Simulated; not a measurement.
# Re2Ga2B2, r2SCAN: a self-consistent calculation at fixed positions

Program: an electronic-structure code (development build), plane waves with its own PAW datasets. The cell is a known structure type with other elements put in, at an estimated volume. It was generated, and needn't be a real material.

## Input

Lengths are in Å, energies in eV and positions fractional. Keys for the starting density, mixing and convergence are left out.

```yaml
crystal:
  lattice:
    - [3.00848036, 0.0, 0.0]
    - [0.0, 3.00848036, 0.0]
    - [0.0, 0.0, 7.58571645]
  atoms:
    - { symbol: Re, position: [0.75, 0.75, 0.73063] }
    - { symbol: Re, position: [0.25, 0.25, 0.26937] }
    - { symbol: Ga, position: [0.25, 0.25, 0.9146] }
    - { symbol: Ga, position: [0.75, 0.75, 0.0854] }
    - { symbol: B, position: [0.75, 0.75, 0.4152] }
    - { symbol: B, position: [0.25, 0.25, 0.5848] }
kpoints:
  mp_grid: { grid: [6, 6, 3], shift: [0.5, 0.5, 0.0] }
magnetization:
  spin_polarized: false
scf:
  occupations: { method: cold, width: 0.0804 }
  lower_state_search: "off"
hamiltonian:
  pseudopotentials: { kind: paw }
  xc: r2scan
basis:
  ecutwfc: 500
```

## Result

- Free energy: -29652.6526 eV per cell, -4942.1088 eV per atom (its zero depends on the PAW datasets)
- Energy extrapolated to zero smearing: -29652.6507 eV per cell
- Valence electrons: 62
- k-points at the start of the run: 12
- Spin: not polarised

Electrons near each atom are the smooth valence density's integral over a sphere (radii in Å: Re 1.40, Ga 1.40, B 1.15). The spheres may overlap, only waves up to 11 Å⁻¹ are summed, and the values aren't ionic charges.

| Atom | Electrons |
|---|---|
| Re 1 | 13.99 |
| Re 2 | 13.99 |
| Ga 3 | 13.02 |
| Ga 4 | 13.02 |
| B 5 | 2.69 |
| B 6 | 2.69 |

Long-wave Fourier components of the smooth valence density, as its integral over the cell times exp(-iG·r), in electrons:

| h k l | d, Å | Re | Im |
|---|---|---|---|
| 0 0 1 | 7.586 | 13.0 | 0.00 |
| 0 0 2 | 3.793 | -8.23 | 0.00 |
| 0 1 1 | 2.797 | -4.99 | 0.00 |
| 0 1 -1 | 2.797 | 4.99 | 0.00 |
| 1 0 1 | 2.797 | -4.99 | 0.00 |
| 1 0 -1 | 2.797 | 4.99 | 0.00 |
| 0 0 3 | 2.529 | 4.13 | 0.00 |
| 0 1 2 | 2.357 | 15.3 | 0.00 |
| 0 1 -2 | 2.357 | -15.3 | 0.00 |
| 1 0 2 | 2.357 | 15.3 | 0.00 |
| 1 0 -2 | 2.357 | -15.3 | 0.00 |
| 1 1 0 | 2.127 | -25.8 | 0.00 |
| 1 -1 0 | 2.127 | 25.8 | 0.00 |
| 1 1 1 | 2.048 | -10.2 | 0.00 |

This state isn't known to be the ground state.
